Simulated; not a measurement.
# Nb5Se8Tl, PBE: a self-consistent calculation at fixed positions

Program: an electronic-structure code (development build), plane waves with its own PAW datasets. The cell is a known structure type with other elements put in, at an estimated volume. It was generated, and needn't be a real material.

## Input

Lengths are in Å, energies in eV and positions fractional. Keys for the starting density, mixing and convergence are left out.

```yaml
crystal:
  lattice:
    - [0.0, 3.562361, 0.0]
    - [9.433226, -1.781181, 0.0]
    - [2.218766, 0.0, -8.879177]
  atoms:
    - { symbol: Nb, position: [0.5, 0.0, 0.5] }
    - { symbol: Se, position: [0.2583, 0.5166, 0.6582] }
    - { symbol: Se, position: [0.7417, 0.4834, 0.3418] }
    - { symbol: Se, position: [0.5849, 0.1698, 0.6849] }
    - { symbol: Se, position: [0.4151, 0.8302, 0.3151] }
    - { symbol: Nb, position: [0.149, 0.298, 0.5045] }
    - { symbol: Nb, position: [0.851, 0.702, 0.4955] }
    - { symbol: Tl, position: [0.0, 0.0, 0.0] }
    - { symbol: Se, position: [0.6595, 0.319, 0.9979] }
    - { symbol: Se, position: [0.3405, 0.681, 0.0021] }
    - { symbol: Nb, position: [0.79, 0.58, 0.8521] }
    - { symbol: Nb, position: [0.21, 0.42, 0.1479] }
    - { symbol: Se, position: [0.9278, 0.8556, 0.6822] }
    - { symbol: Se, position: [0.0722, 0.1444, 0.3178] }
kpoints:
  mp_grid: { grid: [5, 2, 2], shift: [0.5, 0.0, 0.5] }
magnetization:
  spin_polarized: false
scf:
  occupations: { method: fermi_dirac }
  lower_state_search: "off"
hamiltonian:
  pseudopotentials: { kind: paw }
  xc: pbe
basis:
  ecutwfc: 420
```

## Result

- Free energy: -77968.9869 eV per cell, -5569.2133 eV per atom (its zero depends on the PAW datasets)
- Energy extrapolated to zero smearing: -77968.8517 eV per cell
- Valence electrons: 206
- k-points at the start of the run: 10
- Spin: not polarised

Electrons near each atom are the smooth valence density's integral over a sphere (radii in Å: Nb 1.40, Se 1.40, Tl 1.40). The spheres may overlap, only waves up to 11 Å⁻¹ are summed, and the values aren't ionic charges.

| Atom | Electrons |
|---|---|
| Nb 1 | 11.49 |
| Se 2 | 15.25 |
| Se 3 | 15.25 |
| Se 4 | 15.22 |
| Se 5 | 15.22 |
| Nb 6 | 11.45 |
| Nb 7 | 11.45 |
| Tl 8 | 11.10 |
| Se 9 | 15.22 |
| Se 10 | 15.22 |
| Nb 11 | 11.45 |
| Nb 12 | 11.45 |
| Se 13 | 15.29 |
| Se 14 | 15.29 |

Long-wave Fourier components of the smooth valence density, as its integral over the cell times exp(-iG·r), in electrons:

| h k l | d, Å | Re | Im |
|---|---|---|---|
| 0 1 0 | 9.152 | -13.8 | 0.00 |
| 0 0 1 | 8.879 | -20.4 | 0.00 |
| 0 1 1 | 7.321 | -22.8 | 0.00 |
| 0 1 -1 | 5.718 | -6.88 | 0.00 |
| 0 2 0 | 4.576 | 1.66 | 0.00 |
| 0 2 1 | 4.540 | 12.7 | 0.00 |
| 0 0 2 | 4.440 | 12.4 | 0.00 |
| 0 1 2 | 4.439 | -9.78 | 0.00 |
| 0 2 -1 | 3.717 | -14.5 | 0.00 |
| 0 1 -2 | 3.661 | 3.95 | 0.00 |
| 0 2 2 | 3.661 | -0.81 | 0.00 |
| 1 0 0 | 3.497 | 0.10 | 0.00 |
| 1 -1 0 | 3.497 | 0.10 | 0.00 |
| 1 0 1 | 3.306 | -16.2 | 0.00 |

This state isn't known to be the ground state.
